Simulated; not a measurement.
# Ir4Lu4Ge3Rh, r2SCAN +U: a self-consistent calculation at fixed positions

Program: an electronic-structure code (development build), plane waves with its own PAW datasets. The cell is a crystal's, with a point defect. It was generated, and needn't be a real material.

## Input

Lengths are in Å, energies in eV and positions fractional. Keys for the starting density, mixing and convergence are left out.

```yaml
crystal:
  lattice:
    - [6.508054, -0.029644, -0.003082]
    - [-0.018642, 4.127139, -0.000398]
    - [-0.00348, -0.000714, 7.376237]
  atoms:
    - { symbol: Ir, position: [0.34956, 0.220634, 0.432998] }
    - { symbol: Ir, position: [0.173775, 0.723331, 0.936964] }
    - { symbol: Ir, position: [0.828319, 0.272193, 0.050867] }
    - { symbol: Ir, position: [0.647385, 0.750875, 0.558299] }
    - { symbol: Lu, position: [0.983306, 0.224988, 0.693096] }
    - { symbol: Lu, position: [0.519556, 0.702284, 0.204824] }
    - { symbol: Lu, position: [0.484819, 0.251803, 0.797506] }
    - { symbol: Lu, position: [0.011226, 0.710456, 0.335328] }
    - { symbol: Ge, position: [0.207049, 0.212276, 0.105223] }
    - { symbol: Ge, position: [0.316217, 0.74096, 0.611409] }
    - { symbol: Ge, position: [0.725023, 0.261435, 0.373178] }
    - { symbol: Rh, position: [0.776034, 0.776573, 0.882772] }
kpoints:
  mp_grid: { grid: [3, 4, 3], shift: [0.5, 0.5, 0.0] }
magnetization:
  spin_polarized: false
scf:
  occupations: { method: fermi_dirac }
  lower_state_search: "off"
hamiltonian:
  pseudopotentials: { kind: paw }
  xc: r2scan
  hubbard:
    projectors: all-electron-ortho-atomic
    sites:
      - { species: Ir, l: d, u_eff: 1.9 }
      - { species: Rh, l: d, u_eff: 0.97 }
basis:
  ecutwfc: 500
```

## Result

- Free energy: -126095.0671 eV per cell, -10507.9223 eV per atom (its zero depends on the PAW datasets)
- Energy extrapolated to zero smearing: -126094.9558 eV per cell
- Valence electrons: 227
- k-points at the start of the run: 18
- Spin: not polarised

Electrons near each atom are the smooth valence density's integral over a sphere (radii in Å: Ir 1.40, Lu 1.40, Ge 1.40, Rh 1.40). The spheres may overlap, only waves up to 11 Å⁻¹ are summed, and the values aren't ionic charges.

| Atom | Electrons |
|---|---|
| Ir 1 | 16.42 |
| Ir 2 | 16.32 |
| Ir 3 | 16.38 |
| Ir 4 | 16.59 |
| Lu 5 | 23.04 |
| Lu 6 | 23.16 |
| Lu 7 | 23.16 |
| Lu 8 | 23.04 |
| Ge 9 | 13.52 |
| Ge 10 | 13.96 |
| Ge 11 | 13.68 |
| Rh 12 | 16.78 |

Eigenvalues of the Hubbard occupation matrices (for one spin):

- Ir 1 5d: 0.78 0.80 0.83 0.83 0.85
- Ir 2 5d: 0.78 0.81 0.82 0.82 0.86
- Ir 3 5d: 0.76 0.78 0.80 0.84 0.87
- Ir 4 5d: 0.77 0.79 0.81 0.82 0.87
- Rh 12 4d: 0.74 0.78 0.82 0.89 0.91

Long-wave Fourier components of the smooth valence density, as its integral over the cell times exp(-iG·r), in electrons:

| h k l | d, Å | Re | Im |
|---|---|---|---|
| 0 0 1 | 7.376 | -3.38 | 3.65 |
| 1 0 0 | 6.508 | -5.03 | 4.88 |
| 1 0 -1 | 4.882 | 6.00 | 1.51 |
| 1 0 1 | 4.878 | 6.16 | 1.80 |
| 0 1 0 | 4.127 | -6.06 | 1.01 |
| 0 0 2 | 3.688 | -15.5 | 9.18 |
| 0 1 -1 | 3.602 | -23.9 | -14.8 |
| 0 1 1 | 3.601 | 21.6 | 6.94 |
| 1 -1 0 | 3.500 | 3.09 | 1.27 |
| 1 1 0 | 3.471 | 1.84 | -5.27 |
| 2 0 0 | 3.254 | 15.8 | 3.15 |
| 1 0 -2 | 3.210 | 17.0 | -8.27 |
| 1 0 2 | 3.207 | -3.96 | 2.39 |
| 1 -1 -1 | 3.162 | 7.75 | -0.75 |

This state isn't known to be the ground state.
